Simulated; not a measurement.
# N2U2I2, a composed functional: a self-consistent calculation at fixed positions

Program: an electronic-structure code (development build), plane waves with its own PAW datasets. The cell is a known structure type with other elements put in, at an estimated volume. It was generated, and needn't be a real material.

## Input

Lengths are in Å, energies in eV and positions fractional. Keys for the starting density, mixing and convergence are left out.

```yaml
crystal:
  lattice:
    - [4.239816, 0.0, 0.0]
    - [0.0, 4.239816, 0.0]
    - [0.0, 0.0, 8.546282]
  atoms:
    - { symbol: "N", position: [0.0, 0.0, 0.0] }
    - { symbol: "N", position: [0.5, 0.5, 0.0] }
    - { symbol: U, position: [0.0, 0.5, 0.144], spin: 2.0 }
    - { symbol: U, position: [0.5, 0.0, 0.856], spin: 2.0 }
    - { symbol: I, position: [0.0, 0.5, 0.65] }
    - { symbol: I, position: [0.5, 0.0, 0.35] }
kpoints:
  mp_grid: { grid: [3, 3, 1], shift: [0, 0, 0] }
magnetization:
  spin_polarized: true
scf:
  occupations: { method: fermi_dirac }
hamiltonian:
  pseudopotentials: { kind: paw }
  xc:
    exchange: pbe
    correlation: pbe
    exx: { coeff: 0.146, omega: 0.193 }
basis:
  ecutwfc: 420
```

## Result

The hybrid ran on the mesh above. Its free energy and density were then corrected to a 4×4×2 mesh, by adding the change that a PBE run showed between the two meshes.

- Free energy: -43986.5876 eV per cell, -7331.0979 eV per atom (its zero depends on the PAW datasets)
- Valence electrons: 72
- k-points at the start of the run: 3
- Spin: collinear
- Total spin moment of the cell: about 4.0 μB

Electrons near each atom are the smooth valence density's integral over a sphere (radii in Å: N 1.02, U 1.40, I 1.40). The spheres may overlap, only waves up to 11 Å⁻¹ are summed, and the values aren't ionic charges. The spin moments are the program's own, from other spheres that don't overlap.

| Atom | Electrons | Spin moment, μB |
|---|---|---|
| N 1 | 4.80 | -0.12 |
| N 2 | 4.80 | -0.12 |
| U 3 | 10.74 | 1.82 |
| U 4 | 10.74 | 1.82 |
| I 5 | 15.12 | -0.02 |
| I 6 | 15.12 | -0.02 |

Long-wave Fourier components of the smooth valence density, as the integral over the cell of the density times exp(-iG·r), in electrons:

| h k l | d, Å | Re | Im |
|---|---|---|---|
| 0 0 1 | 8.546 | 6.24 | 0.00 |
| 0 0 2 | 4.273 | -3.15 | 0.00 |
| 0 1 1 | 3.798 | 0.00 | -7.86 |
| 0 1 -1 | 3.798 | 0.00 | 7.86 |
| 1 0 1 | 3.798 | 0.00 | 7.86 |
| 1 0 -1 | 3.798 | 0.00 | -7.86 |
| 0 1 2 | 3.010 | 0.00 | 30.0 |
| 0 1 -2 | 3.010 | 0.00 | -30.0 |
| 1 0 2 | 3.010 | 0.00 | -30.0 |
| 1 0 -2 | 3.010 | 0.00 | 30.0 |
| 1 1 0 | 2.998 | -24.1 | 0.00 |
| 1 -1 0 | 2.998 | -24.1 | 0.00 |
| 0 0 3 | 2.849 | 15.8 | 0.00 |
| 1 1 1 | 2.829 | 11.8 | 0.00 |

This state isn't known to be the ground state. The atoms' spin moments are those before the correction to the finer mesh. An open f shell has many self-consistent states, and a run often ends in a higher one.
